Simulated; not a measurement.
# Tl3Se3AsH4Ni4Ge4, PBE: a self-consistent calculation at fixed positions

Program: an electronic-structure code (development build), plane waves with its own PAW datasets. The cell is a stack of two films. It was generated, and needn't be a real material.

## Input

Lengths are in Å, energies in eV and positions fractional. Keys for the starting density, mixing and convergence are left out.

```yaml
crystal:
  lattice:
    - [6.715645, -0.048937, -0.091875]
    - [-1.745155, -6.263698, -0.035827]
    - [-0.117712, 0.08262, 8.666552]
  atoms:
    - { symbol: Tl, position: [0.742629, 0.875243, 0.42706] }
    - { symbol: Tl, position: [0.111366, 0.478873, 0.423311] }
    - { symbol: Tl, position: [0.976501, 0.709224, 0.091781] }
    - { symbol: Se, position: [0.400209, 0.535942, 0.146169] }
    - { symbol: Se, position: [0.767227, 0.128759, 0.139053] }
    - { symbol: Se, position: [0.253206, 0.002131, 0.336402] }
    - { symbol: As, position: [0.453264, 0.189804, 0.174768] }
    - { symbol: H, position: [0.052806, 0.729786, 0.72708] }
    - { symbol: H, position: [0.429633, 0.349317, 0.908304] }
    - { symbol: H, position: [0.229188, 0.140972, 0.568889] }
    - { symbol: H, position: [0.612516, 0.761251, 0.766194] }
    - { symbol: Ni, position: [0.770802, 0.421728, 0.746345] }
    - { symbol: Ni, position: [0.29755, 0.540052, 0.686193] }
    - { symbol: Ni, position: [0.34714, 0.933605, 0.796491] }
    - { symbol: Ni, position: [0.909246, 0.099298, 0.726478] }
    - { symbol: Ge, position: [0.525925, 0.439116, 0.588684] }
    - { symbol: Ge, position: [0.020547, 0.376354, 0.616789] }
    - { symbol: Ge, position: [0.638477, 0.113838, 0.878684] }
    - { symbol: Ge, position: [0.125367, 0.065494, 0.903643] }
kpoints:
  mp_grid: { grid: [3, 3, 2], shift: [0.0, 0.0, 0.0] }
magnetization:
  spin_polarized: false
scf:
  occupations: { method: fermi_dirac }
  lower_state_search: "off"
hamiltonian:
  pseudopotentials: { kind: paw }
  xc: pbe
basis:
  ecutwfc: 420
```

## Result

- Free energy: -96179.8264 eV per cell, -5062.0961 eV per atom (its zero depends on the PAW datasets)
- Energy extrapolated to zero smearing: -96179.6915 eV per cell
- Valence electrons: 234
- k-points at the start of the run: 10
- Spin: not polarised

Electrons near each atom are the smooth valence density's integral over a sphere (radii in Å: Tl 1.40, Se 1.40, As 1.40, H 0.66, Ni 1.38, Ge 1.40). The spheres may overlap, only waves up to 11 Å⁻¹ are summed, and the values aren't ionic charges.

| Atom | Electrons |
|---|---|
| Tl 1 | 11.17 |
| Tl 2 | 11.98 |
| Tl 3 | 11.19 |
| Se 4 | 14.87 |
| Se 5 | 15.13 |
| Se 6 | 15.15 |
| As 7 | 14.44 |
| H 8 | 0.51 |
| H 9 | 0.50 |
| H 10 | 0.50 |
| H 11 | 0.50 |
| Ni 12 | 17.96 |
| Ni 13 | 18.28 |
| Ni 14 | 17.82 |
| Ni 15 | 18.14 |
| Ge 16 | 13.25 |
| Ge 17 | 15.23 |
| Ge 18 | 13.34 |
| Ge 19 | 13.13 |

Long-wave Fourier components of the smooth valence density, as its integral over the cell times exp(-iG·r), in electrons:

| h k l | d, Å | Re | Im |
|---|---|---|---|
| 0 0 1 | 8.663 | 0.93 | 35.9 |
| 1 0 0 | 6.480 | -2.47 | -11.0 |
| 0 1 0 | 6.275 | 7.67 | -36.2 |
| 1 0 -1 | 5.269 | -2.86 | -5.80 |
| 1 -1 0 | 5.246 | -15.0 | 8.94 |
| 0 1 -1 | 5.128 | 18.4 | 5.90 |
| 1 0 1 | 5.113 | -18.3 | 20.7 |
| 0 1 1 | 5.037 | 46.7 | -14.9 |
| 1 -1 -1 | 4.506 | 6.14 | -5.69 |
| 1 -1 1 | 4.468 | -23.6 | -35.4 |
| 0 0 2 | 4.332 | -48.4 | -24.6 |
| 1 1 0 | 4.014 | 27.5 | 7.53 |
| 1 1 -1 | 3.686 | -19.3 | -13.9 |
| 1 0 -2 | 3.654 | -0.18 | -1.89 |

This state isn't known to be the ground state.
